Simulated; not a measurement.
# NdMn2Si2, r2SCAN: a self-consistent calculation at fixed positions

Program: an electronic-structure code (development build), plane waves with its own PAW datasets. The cell is a slab in vacuum. It was generated, and needn't be a real material.

## Input

Lengths are in Å, energies in eV and positions fractional. Keys for the starting density, mixing and convergence are left out.

```yaml
crystal:
  lattice:
    - [4.081979, 0.0, 0.0]
    - [-2.217218, 5.786912, 0.0]
    - [0.0, 0.0, 19.84656923]
  atoms:
    - { symbol: Nd, position: [0.037593, 0.964507, 0.42828561] }
    - { symbol: Mn, position: [0.677677, 0.367504, 0.47257098] }
    - { symbol: Mn, position: [0.127378, 0.268705, 0.57171439] }
    - { symbol: Si, position: [0.310836, 0.629996, 0.4956098] }
    - { symbol: Si, position: [0.448605, 0.034935, 0.5389052] }
kpoints:
  mp_grid: { grid: [5, 3, 1], shift: [0.0, 0.5, 0.0] }
magnetization:
  spin_polarized: false
scf:
  occupations: { method: fermi_dirac, width: 0.0128 }
  lower_state_search: standard
hamiltonian:
  pseudopotentials: { kind: paw }
  xc: r2scan
efield:
  axis: 3
  dipole_correction: true
basis:
  ecutwfc: 500
```

## Result

- Free energy: -16421.3353 eV per cell, -3284.2671 eV per atom (its zero depends on the PAW datasets)
- Energy extrapolated to zero smearing: -16421.3321 eV per cell
- Valence electrons: 52
- k-points at the start of the run: 8
- Spin: not polarised

Electrons near each atom are the smooth valence density's integral over a sphere (radii in Å: Nd 1.40, Mn 1.40, Si 1.40). The spheres may overlap, only waves up to 11 Å⁻¹ are summed, and the values aren't ionic charges.

| Atom | Electrons |
|---|---|
| Nd 1 | 11.53 |
| Mn 2 | 14.31 |
| Mn 3 | 14.16 |
| Si 4 | 3.23 |
| Si 5 | 3.46 |

Long-wave Fourier components of the smooth valence density, as its integral over the cell times exp(-iG·r), in electrons:

| h k l | d, Å | Re | Im |
|---|---|---|---|
| 0 0 1 | 19.847 | -48.1 | -1.18 |
| 0 0 2 | 9.923 | 37.4 | 2.13 |
| 0 0 3 | 6.615 | -23.2 | -2.92 |
| 0 1 0 | 5.787 | 0.81 | -19.4 |
| 0 1 1 | 5.556 | 5.20 | 15.2 |
| 0 1 -1 | 5.556 | -5.05 | 20.8 |
| 0 1 2 | 4.999 | -11.2 | -9.72 |
| 0 1 -2 | 4.999 | 6.37 | -18.9 |
| 0 0 4 | 4.962 | 8.96 | 3.80 |
| 0 1 3 | 4.356 | 15.2 | 4.53 |
| 0 1 -3 | 4.356 | -4.60 | 13.7 |
| 0 0 5 | 3.969 | 2.48 | -5.01 |
| 1 -1 0 | 3.885 | 8.20 | -5.06 |
| 1 -1 1 | 3.813 | -13.9 | 5.75 |

This state isn't known to be the ground state.
